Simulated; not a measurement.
# Ge4Ca2Be3, PBEsol with spin-orbit coupling: a self-consistent calculation at fixed positions

Program: an electronic-structure code (development build), plane waves with its own PAW datasets. The cell is a crystal's, with a point defect. It was generated, and needn't be a real material.

## Input

Lengths are in Å, energies in eV and positions fractional. Keys for the starting density, mixing and convergence are left out.

```yaml
crystal:
  lattice:
    - [3.869816, 0.110189, 0.113844]
    - [0.110189, 4.018024, -0.036528]
    - [0.280928, -0.09014, 9.608772]
  atoms:
    - { symbol: Ge, position: [0.247584, 0.250741, 0.377711] }
    - { symbol: Ge, position: [0.766198, 0.749438, 0.631386] }
    - { symbol: Ca, position: [0.234188, 0.255388, 0.762] }
    - { symbol: Ca, position: [0.719076, 0.756584, 0.25827] }
    - { symbol: Be, position: [0.273671, 0.237328, 0.102413] }
    - { symbol: Be, position: [0.774471, 0.754743, 0.882857] }
    - { symbol: Ge, position: [0.739386, 0.226953, 0.993783] }
    - { symbol: Ge, position: [0.239229, 0.74363, 0.999838] }
    - { symbol: Be, position: [0.236665, 0.717961, 0.50238] }
kpoints:
  mp_grid: { grid: [5, 5, 2], shift: [0.5, 0.5, 0.0] }
magnetization:
  noncollinear: true
  spin_orbit: true
scf:
  occupations: { method: fermi_dirac }
hamiltonian:
  pseudopotentials: { kind: paw_fr }
  xc: pbesol
basis:
  ecutwfc: 420
```

## Result

- Free energy: -20873.7541 eV per cell, -2319.3060 eV per atom (its zero depends on the PAW datasets)
- Energy extrapolated to zero smearing: -20873.7085 eV per cell
- Valence electrons: 82
- k-points at the start of the run: 26
- Spin: spinor wavefunctions, with every site's spin moment under 0.01 μB

Electrons near each atom are the smooth valence density's integral over a sphere (radii in Å: Ge 1.40, Ca 1.40, Be 1.31). The spheres may overlap, only waves up to 11 Å⁻¹ are summed, and the values aren't ionic charges.

| Atom | Electrons |
|---|---|
| Ge 1 | 12.91 |
| Ge 2 | 12.96 |
| Ca 3 | 8.62 |
| Ca 4 | 8.57 |
| Be 5 | 2.36 |
| Be 6 | 2.34 |
| Ge 7 | 13.38 |
| Ge 8 | 13.33 |
| Be 9 | 2.09 |

Long-wave Fourier components of the smooth valence density, as its integral over the cell times exp(-iG·r), in electrons:

| h k l | d, Å | Re | Im |
|---|---|---|---|
| 0 0 1 | 9.595 | 9.18 | 1.23 |
| 0 0 2 | 4.797 | 9.75 | 2.94 |
| 0 1 0 | 4.013 | 1.03 | 1.11 |
| 1 0 0 | 3.860 | 0.74 | -1.13 |
| 0 1 -1 | 3.730 | 4.56 | -0.80 |
| 0 1 1 | 3.675 | -1.70 | -1.71 |
| 1 0 1 | 3.657 | -4.80 | 3.25 |
| 1 0 -1 | 3.510 | 3.18 | -2.29 |
| 0 0 3 | 3.198 | 32.7 | -0.04 |
| 0 1 -2 | 3.110 | -18.6 | -0.59 |
| 1 0 2 | 3.099 | 18.4 | -2.56 |
| 0 1 2 | 3.047 | 20.1 | -0.49 |
| 1 0 -2 | 2.924 | -16.9 | -0.99 |
| 1 1 0 | 2.864 | -11.3 | 3.03 |

This state isn't known to be the ground state.
